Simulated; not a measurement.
# K2NaAlN6, r2SCAN: a self-consistent calculation at fixed positions

Program: an electronic-structure code (development build), plane waves with its own PAW datasets. The cell is a known structure type with other elements put in, at an estimated volume. It was generated, and needn't be a real material.

## Input

Lengths are in Å, energies in eV and positions fractional. Keys for the starting density, mixing and convergence are left out.

```yaml
crystal:
  lattice:
    - [0.0, 4.010544, 4.010544]
    - [4.010544, 0.0, 4.010544]
    - [4.010544, 4.010544, 0.0]
  atoms:
    - { symbol: K, position: [0.25, 0.25, 0.25] }
    - { symbol: K, position: [0.75, 0.75, 0.75] }
    - { symbol: Na, position: [0.5, 0.5, 0.5] }
    - { symbol: Al, position: [0.0, 0.0, 0.0] }
    - { symbol: "N", position: [0.7775, 0.2225, 0.2225] }
    - { symbol: "N", position: [0.2225, 0.7775, 0.2225] }
    - { symbol: "N", position: [0.2225, 0.7775, 0.7775] }
    - { symbol: "N", position: [0.7775, 0.2225, 0.7775] }
    - { symbol: "N", position: [0.2225, 0.2225, 0.7775] }
    - { symbol: "N", position: [0.7775, 0.7775, 0.2225] }
kpoints:
  mp_grid: { grid: [4, 4, 4], shift: [0.0, 0.0, 0.0] }
magnetization:
  spin_polarized: false
scf:
  occupations: { method: fermi_dirac, width: 0.0145 }
  lower_state_search: "off"
hamiltonian:
  pseudopotentials: { kind: paw }
  xc: r2scan
basis:
  ecutwfc: 500
```

## Result

- Free energy: -7405.7491 eV per cell, -740.5749 eV per atom (its zero depends on the PAW datasets)
- Energy extrapolated to zero smearing: -7405.7478 eV per cell
- Valence electrons: 60
- k-points at the start of the run: 8
- Spin: not polarised

Electrons near each atom are the smooth valence density's integral over a sphere (radii in Å: K 1.40, Na 1.40, Al 1.40, N 1.02). The spheres may overlap, only waves up to 11 Å⁻¹ are summed, and the values aren't ionic charges.

| Atom | Electrons |
|---|---|
| K 1 | 7.94 |
| K 2 | 7.94 |
| Na 3 | 8.93 |
| Al 4 | 5.70 |
| N 5 | 4.49 |
| N 6 | 4.49 |
| N 7 | 4.49 |
| N 8 | 4.49 |
| N 9 | 4.49 |
| N 10 | 4.49 |

Long-wave Fourier components of the smooth valence density, as its integral over the cell times exp(-iG·r), in electrons:

| h k l | d, Å | Re | Im |
|---|---|---|---|
| 0 0 1 | 4.631 | -1.89 | 0.00 |
| 0 1 0 | 4.631 | -1.89 | 0.00 |
| 1 0 0 | 4.631 | -1.89 | 0.00 |
| 1 1 1 | 4.631 | -1.89 | 0.00 |
| 0 1 1 | 4.011 | 4.64 | 0.00 |
| 1 0 1 | 4.011 | 4.64 | 0.00 |
| 1 1 0 | 4.011 | 4.64 | 0.00 |
| 0 1 -1 | 2.836 | 11.1 | 0.00 |
| 1 0 -1 | 2.836 | 11.1 | 0.00 |
| 1 1 2 | 2.836 | 11.1 | 0.00 |
| 1 2 1 | 2.836 | 11.1 | 0.00 |
| 1 -1 0 | 2.836 | 11.1 | 0.00 |
| 2 1 1 | 2.836 | 11.1 | 0.00 |
| 0 1 2 | 2.418 | -6.63 | 0.00 |

This state isn't known to be the ground state.
